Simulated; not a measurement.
# O6Cr2, PBEsol with spin-orbit coupling: a self-consistent calculation at fixed positions

Program: an electronic-structure code (development build), plane waves with its own PAW datasets. The cell is strained, with displaced atoms. It was generated, and needn't be a real material.

## Input

Lengths are in Å, energies in eV and positions fractional. Keys for the starting density, mixing and convergence are left out.

```yaml
crystal:
  lattice:
    - [2.44009227, 4.2988359, 0.02495569]
    - [2.37673206, -4.2633758, 0.00948057]
    - [-0.04129619, -0.01038607, -5.71744482]
  atoms:
    - { symbol: O, position: [0.15391661, 0.46248042, 0.7654982] }
    - { symbol: O, position: [0.432462, 0.12074335, 0.25298789] }
    - { symbol: Cr, position: [0.8981338, 0.08858621, 0.73032706] }
    - { symbol: Cr, position: [0.10143384, 0.90700092, 0.25232401] }
    - { symbol: O, position: [0.88551108, 0.88543462, 0.00176521] }
    - { symbol: O, position: [0.88021853, 0.88358402, 0.48744165] }
    - { symbol: O, position: [0.6710633, 0.21442102, 0.72600698] }
    - { symbol: O, position: [0.22037985, 0.66130651, 0.25200581] }
kpoints:
  mp_grid: { grid: [4, 4, 3], shift: [0.5, 0.5, 0.5] }
magnetization:
  noncollinear: true
  spin_orbit: true
scf:
  occupations: { method: fermi_dirac }
hamiltonian:
  pseudopotentials: { kind: paw_fr }
  xc: pbesol
basis:
  ecutwfc: 420
```

## Result

- Free energy: -10056.8835 eV per cell, -1257.1104 eV per atom (its zero depends on the PAW datasets)
- Energy extrapolated to zero smearing: -10056.8811 eV per cell
- Valence electrons: 64
- k-points at the start of the run: 24
- Spin: spinor wavefunctions, with every site's spin moment under 0.01 μB

Electrons near each atom are the smooth valence density's integral over a sphere (radii in Å: O 0.95, Cr 1.40). The spheres may overlap, only waves up to 11 Å⁻¹ are summed, and the values aren't ionic charges.

| Atom | Electrons |
|---|---|
| O 1 | 5.61 |
| O 2 | 6.02 |
| Cr 3 | 16.75 |
| Cr 4 | 17.64 |
| O 5 | 5.68 |
| O 6 | 5.82 |
| O 7 | 5.72 |
| O 8 | 5.67 |

Long-wave Fourier components of the smooth valence density, as its integral over the cell times exp(-iG·r), in electrons:

| h k l | d, Å | Re | Im |
|---|---|---|---|
| 0 0 1 | 5.717 | -2.06 | -0.68 |
| 1 -1 0 | 4.281 | 4.50 | 0.61 |
| 1 0 0 | 4.224 | 21.9 | 0.05 |
| 0 1 0 | 4.171 | 23.0 | 1.76 |
| 1 -1 -1 | 3.432 | 24.4 | -0.22 |
| 1 -1 1 | 3.421 | -24.0 | -0.64 |
| 1 0 -1 | 3.421 | 18.0 | -5.10 |
| 0 1 -1 | 3.387 | -19.0 | 5.80 |
| 1 0 1 | 3.374 | -18.4 | 1.79 |
| 0 1 1 | 3.353 | 15.5 | -3.55 |
| 0 0 2 | 2.858 | -25.7 | -1.51 |
| 2 -1 0 | 2.471 | 6.30 | 13.0 |
| 1 -2 0 | 2.439 | 7.25 | -13.4 |
| 1 1 0 | 2.408 | 15.7 | 16.1 |

This state isn't known to be the ground state.
